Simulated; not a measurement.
# Cd4O6Cs4, a composed functional: a self-consistent calculation at fixed positions

Program: an electronic-structure code (development build), plane waves with its own PAW datasets. The cell is a known structure type with other elements put in, at an estimated volume. It was generated, and needn't be a real material.

## Input

Lengths are in Å, energies in eV and positions fractional. Keys for the starting density, mixing and convergence are left out.

```yaml
crystal:
  lattice:
    - [6.795755, 0.0, 0.0]
    - [0.0, 7.119816, 0.0]
    - [-3.057518, 0.0, 6.268848]
  atoms:
    - { symbol: Cd, position: [0.33, 0.1243, 0.0676] }
    - { symbol: Cd, position: [0.67, 0.6243, 0.4324] }
    - { symbol: Cd, position: [0.67, 0.8757, 0.9324] }
    - { symbol: Cd, position: [0.33, 0.3757, 0.5676] }
    - { symbol: O, position: [0.3984, 0.3856, 0.2673] }
    - { symbol: O, position: [0.6016, 0.8856, 0.2327] }
    - { symbol: O, position: [0.6016, 0.6144, 0.7327] }
    - { symbol: O, position: [0.3984, 0.1144, 0.7673] }
    - { symbol: Cs, position: [0.1809, 0.8502, 0.4224] }
    - { symbol: Cs, position: [0.8191, 0.3502, 0.0776] }
    - { symbol: Cs, position: [0.8191, 0.1498, 0.5776] }
    - { symbol: Cs, position: [0.1809, 0.6498, 0.9224] }
    - { symbol: O, position: [0.0, 0.0, 0.0] }
    - { symbol: O, position: [0.0, 0.5, 0.5] }
kpoints:
  mp_grid: { grid: [3, 3, 3], shift: [0.0, 0.0, 0.0] }
magnetization:
  spin_polarized: false
scf:
  occupations: { method: fermi_dirac, width: 0.035 }
  lower_state_search: "off"
hamiltonian:
  pseudopotentials: { kind: paw }
  xc: { exchange: slater, correlation: none }
basis:
  ecutwfc: 420
```

## Result

- Free energy: -56654.1446 eV per cell, -4046.7246 eV per atom (its zero depends on the PAW datasets)
- Energy extrapolated to zero smearing: -56654.1439 eV per cell
- Valence electrons: 152
- k-points at the start of the run: 10
- Spin: not polarised

Electrons near each atom are the smooth valence density's integral over a sphere (radii in Å: Cd 1.40, O 0.95, Cs 1.40). The spheres may overlap, only waves up to 11 Å⁻¹ are summed, and the values aren't ionic charges.

| Atom | Electrons |
|---|---|
| Cd 1 | 18.66 |
| Cd 2 | 18.66 |
| Cd 3 | 18.66 |
| Cd 4 | 18.66 |
| O 5 | 5.44 |
| O 6 | 5.44 |
| O 7 | 5.44 |
| O 8 | 5.44 |
| Cs 9 | 6.67 |
| Cs 10 | 6.67 |
| Cs 11 | 6.67 |
| Cs 12 | 6.67 |
| O 13 | 5.49 |
| O 14 | 5.49 |

Long-wave Fourier components of the smooth valence density, as its integral over the cell times exp(-iG·r), in electrons:

| h k l | d, Å | Re | Im |
|---|---|---|---|
| 1 0 0 | 6.108 | -30.0 | 0.00 |
| 0 1 1 | 4.705 | 44.4 | 0.00 |
| 0 1 -1 | 4.705 | 44.4 | 0.00 |
| 1 1 0 | 4.636 | -33.3 | 0.00 |
| 1 -1 0 | 4.636 | 33.3 | 0.00 |
| 1 1 -1 | 4.514 | -3.07 | 0.00 |
| 1 -1 -1 | 4.514 | -3.07 | 0.00 |
| 0 2 0 | 3.560 | 8.26 | 0.00 |
| 1 0 -2 | 3.475 | 34.7 | 0.00 |
| 1 1 1 | 3.247 | -21.7 | 0.00 |
| 1 -1 1 | 3.247 | -21.7 | 0.00 |
| 0 0 2 | 3.134 | 34.9 | 0.00 |
| 1 1 -2 | 3.123 | -18.2 | 0.00 |
| 1 -1 -2 | 3.123 | 18.2 | 0.00 |

This state isn't known to be the ground state.
